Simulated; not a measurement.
# Se4Cl4Sn4, r2SCAN: a self-consistent calculation at fixed positions

Program: an electronic-structure code (development build), plane waves with its own PAW datasets. The cell is a known structure type with other elements put in, then strained and with its atoms displaced. It was generated, and needn't be a real material.

## Input

Lengths are in Å, energies in eV and positions fractional. Keys for the starting density, mixing and convergence are left out.

```yaml
crystal:
  lattice:
    - [6.578042, -0.007631, 0.031451]
    - [-0.005438, 4.698545, 0.048359]
    - [0.052038, 0.112295, 10.833411]
  atoms:
    - { symbol: Se, position: [0.400603, 0.261606, 0.514937] }
    - { symbol: Se, position: [0.089527, 0.738003, 0.009709] }
    - { symbol: Se, position: [0.903327, 0.24229, 0.974871] }
    - { symbol: Se, position: [0.598778, 0.743498, 0.483757] }
    - { symbol: Cl, position: [0.395465, 0.260636, 0.860802] }
    - { symbol: Cl, position: [0.118753, 0.765304, 0.365056] }
    - { symbol: Cl, position: [0.891676, 0.230518, 0.630774] }
    - { symbol: Cl, position: [0.603455, 0.74919, 0.139109] }
    - { symbol: Sn, position: [0.214305, 0.262197, 0.077761] }
    - { symbol: Sn, position: [0.293022, 0.765608, 0.580771] }
    - { symbol: Sn, position: [0.719698, 0.246539, 0.417838] }
    - { symbol: Sn, position: [0.793644, 0.746211, 0.913439] }
kpoints:
  mp_grid: { grid: [3, 4, 2], shift: [0.5, 0.5, 0.0] }
magnetization:
  spin_polarized: false
scf:
  occupations: { method: fermi_dirac }
  lower_state_search: "off"
hamiltonian:
  pseudopotentials: { kind: paw }
  xc: r2scan
basis:
  ecutwfc: 500
```

## Result

- Free energy: -50400.1870 eV per cell, -4200.0156 eV per atom (its zero depends on the PAW datasets)
- Energy extrapolated to zero smearing: -50400.1030 eV per cell
- Valence electrons: 148
- k-points at the start of the run: 12
- Spin: not polarised

Electrons near each atom are the smooth valence density's integral over a sphere (radii in Å: Se 1.40, Cl 1.28, Sn 1.40). The spheres may overlap, only waves up to 11 Å⁻¹ are summed, and the values aren't ionic charges.

| Atom | Electrons |
|---|---|
| Se 1 | 15.38 |
| Se 2 | 15.50 |
| Se 3 | 15.39 |
| Se 4 | 15.44 |
| Cl 5 | 6.18 |
| Cl 6 | 6.18 |
| Cl 7 | 6.19 |
| Cl 8 | 6.16 |
| Sn 9 | 12.30 |
| Sn 10 | 12.41 |
| Sn 11 | 12.33 |
| Sn 12 | 12.43 |

Long-wave Fourier components of the smooth valence density, as its integral over the cell times exp(-iG·r), in electrons:

| h k l | d, Å | Re | Im |
|---|---|---|---|
| 0 0 1 | 10.831 | -0.53 | 1.76 |
| 1 0 0 | 6.578 | 0.56 | 0.23 |
| 1 0 1 | 5.646 | 43.5 | 1.36 |
| 1 0 -1 | 5.598 | 44.1 | -1.27 |
| 0 0 2 | 5.416 | 74.8 | 3.57 |
| 0 1 0 | 4.698 | -0.88 | 0.03 |
| 0 1 1 | 4.343 | -1.27 | 0.53 |
| 0 1 -1 | 4.278 | -2.37 | -0.63 |
| 1 0 2 | 4.201 | -26.0 | 2.09 |
| 1 0 -2 | 4.161 | 28.1 | -3.52 |
| 1 -1 0 | 3.827 | 1.66 | 1.33 |
| 1 1 0 | 3.818 | 1.01 | 0.85 |
| 1 1 1 | 3.627 | -13.1 | 3.53 |
| 1 -1 -1 | 3.622 | 8.96 | -0.26 |

This state isn't known to be the ground state.
